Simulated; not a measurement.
# Li2Hg2ZnFeSb, a composed functional: a self-consistent calculation at fixed positions

Program: an electronic-structure code (development build), plane waves with its own PAW datasets. The cell is a stack of two films. It was generated, and needn't be a real material.

## Input

Lengths are in Å, energies in eV and positions fractional. Keys for the starting density, mixing and convergence are left out.

```yaml
crystal:
  lattice:
    - [3.631582, -0.01985, 0.009276]
    - [-0.01985, 3.62755, 0.086771]
    - [0.023277, 0.217741, 9.207748]
  atoms:
    - { symbol: Li, position: [0.059273, 0.735609, 0.22395] }
    - { symbol: Li, position: [0.078615, 0.747113, 0.521566] }
    - { symbol: Hg, position: [0.553912, 0.236755, 0.075789] }
    - { symbol: Hg, position: [0.570792, 0.22512, 0.374741] }
    - { symbol: Zn, position: [0.459122, 0.172809, 0.872693] }
    - { symbol: Fe, position: [0.961795, 0.687477, 0.873496] }
    - { symbol: Sb, position: [0.465295, 0.683936, 0.6938] }
kpoints:
  mp_grid: { grid: [5, 5, 2], shift: [0.0, 0.5, 0.5] }
magnetization:
  spin_polarized: false
scf:
  occupations: { method: methfessel_paxton, width: 0.0214 }
  lower_state_search: "off"
hamiltonian:
  pseudopotentials: { kind: paw }
  xc: { exchange: { rpw86: 0.86, b88: 0.14 }, correlation: pbesol }
basis:
  ecutwfc: 420
```

## Result

- Free energy: -42616.8677 eV per cell, -6088.1240 eV per atom (its zero depends on the PAW datasets)
- Energy extrapolated to zero smearing: -42616.8677 eV per cell
- Valence electrons: 89
- k-points at the start of the run: 25
- Spin: not polarised

Electrons near each atom are the smooth valence density's integral over a sphere (radii in Å: Li 1.40, Hg 1.40, Zn 1.40, Fe 1.40, Sb 1.40). The spheres may overlap, only waves up to 11 Å⁻¹ are summed, and the values aren't ionic charges.

| Atom | Electrons |
|---|---|
| Li 1 | 2.67 |
| Li 2 | 3.21 |
| Hg 3 | 19.13 |
| Hg 4 | 18.63 |
| Zn 5 | 12.97 |
| Fe 6 | 15.85 |
| Sb 7 | 13.56 |

Long-wave Fourier components of the smooth valence density, as its integral over the cell times exp(-iG·r), in electrons:

| h k l | d, Å | Re | Im |
|---|---|---|---|
| 0 0 1 | 9.200 | 15.0 | 7.94 |
| 0 0 2 | 4.600 | -0.09 | 17.9 |
| 1 0 0 | 3.631 | -29.4 | 7.62 |
| 0 1 0 | 3.624 | -1.43 | -11.5 |
| 0 1 1 | 3.428 | -24.7 | -11.0 |
| 1 0 1 | 3.384 | 8.61 | 8.36 |
| 1 0 -1 | 3.372 | -5.78 | -4.55 |
| 0 1 -1 | 3.319 | 25.2 | 0.96 |
| 0 0 3 | 3.067 | 1.35 | -9.85 |
| 0 1 2 | 2.915 | 8.71 | -10.1 |
| 1 0 2 | 2.858 | -4.49 | 9.25 |
| 1 0 -2 | 2.843 | 3.85 | -2.28 |
| 0 1 -2 | 2.783 | -1.91 | -15.3 |
| 1 -1 0 | 2.580 | -13.9 | -31.9 |

This state isn't known to be the ground state.
